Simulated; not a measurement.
# Ga2CdSe4, a composed functional: a self-consistent calculation at fixed positions

Program: an electronic-structure code (development build), plane waves with its own PAW datasets. The cell is a known structure type with other elements put in, at an estimated volume. It was generated, and needn't be a real material.

## Input

Lengths are in Å, energies in eV and positions fractional. Keys for the starting density, mixing and convergence are left out.

```yaml
crystal:
  lattice:
    - [0.0, 5.788277, 0.0]
    - [5.788277, 0.0, 0.0]
    - [2.894139, 2.894139, -5.228758]
  atoms:
    - { symbol: Ga, position: [0.5, 0.5, 0.0] }
    - { symbol: Ga, position: [0.75, 0.25, 0.5] }
    - { symbol: Cd, position: [0.0, 0.0, 0.0] }
    - { symbol: Se, position: [0.4, 0.41, 0.72] }
    - { symbol: Se, position: [0.59, 0.12, 0.28] }
    - { symbol: Se, position: [0.88, 0.87, 0.72] }
    - { symbol: Se, position: [0.13, 0.6, 0.28] }
kpoints:
  mp_grid: { grid: [2, 2, 2], shift: [0, 0, 0] }
magnetization:
  spin_polarized: false
scf:
  occupations: { method: fermi_dirac }
hamiltonian:
  pseudopotentials: { kind: paw }
  xc:
    exchange: pbe
    correlation: pbe
    exx: { coeff: 0.158, omega: 0.186 }
basis:
  ecutwfc: 420
```

## Result

The hybrid ran on the mesh above. Its free energy and density were then corrected to a 4×4×4 mesh, by adding the change that a PBE run showed between the two meshes.

- Free energy: -37708.0102 eV per cell, -5386.8586 eV per atom (its zero depends on the PAW datasets)
- Valence electrons: 110
- k-points at the start of the run: 4
- Spin: not polarised

Electrons near each atom are the smooth valence density's integral over a sphere (radii in Å: Ga 1.40, Cd 1.40, Se 1.40). The spheres may overlap, only waves up to 11 Å⁻¹ are summed, and the values aren't ionic charges.

| Atom | Electrons |
|---|---|
| Ga 1 | 12.15 |
| Ga 2 | 12.22 |
| Cd 3 | 18.78 |
| Se 4 | 15.12 |
| Se 5 | 15.12 |
| Se 6 | 15.12 |
| Se 7 | 15.12 |

Long-wave Fourier components of the smooth valence density, as its integral over the cell times exp(-iG·r), in electrons:

| h k l | d, Å | Re | Im |
|---|---|---|---|
| 0 0 1 | 5.229 | 6.75 | 0.00 |
| 0 1 0 | 5.064 | 2.65 | -9.71 |
| 0 1 1 | 5.064 | 2.65 | 9.71 |
| 1 0 0 | 5.064 | 2.65 | 9.71 |
| 1 0 1 | 5.064 | 2.65 | -9.71 |
| 1 1 1 | 4.093 | 16.1 | 0.00 |
| 1 -1 0 | 4.093 | 16.1 | 0.00 |
| 1 1 0 | 3.223 | 32.8 | 44.4 |
| 1 1 2 | 3.223 | 32.8 | -44.4 |
| 1 -1 1 | 3.223 | 32.8 | 44.4 |
| 1 -1 -1 | 3.223 | 32.8 | -44.4 |
| 0 1 2 | 2.986 | 8.03 | -9.52 |
| 0 1 -1 | 2.986 | 8.03 | 9.52 |
| 1 0 2 | 2.986 | 8.03 | 9.52 |

This state isn't known to be the ground state.
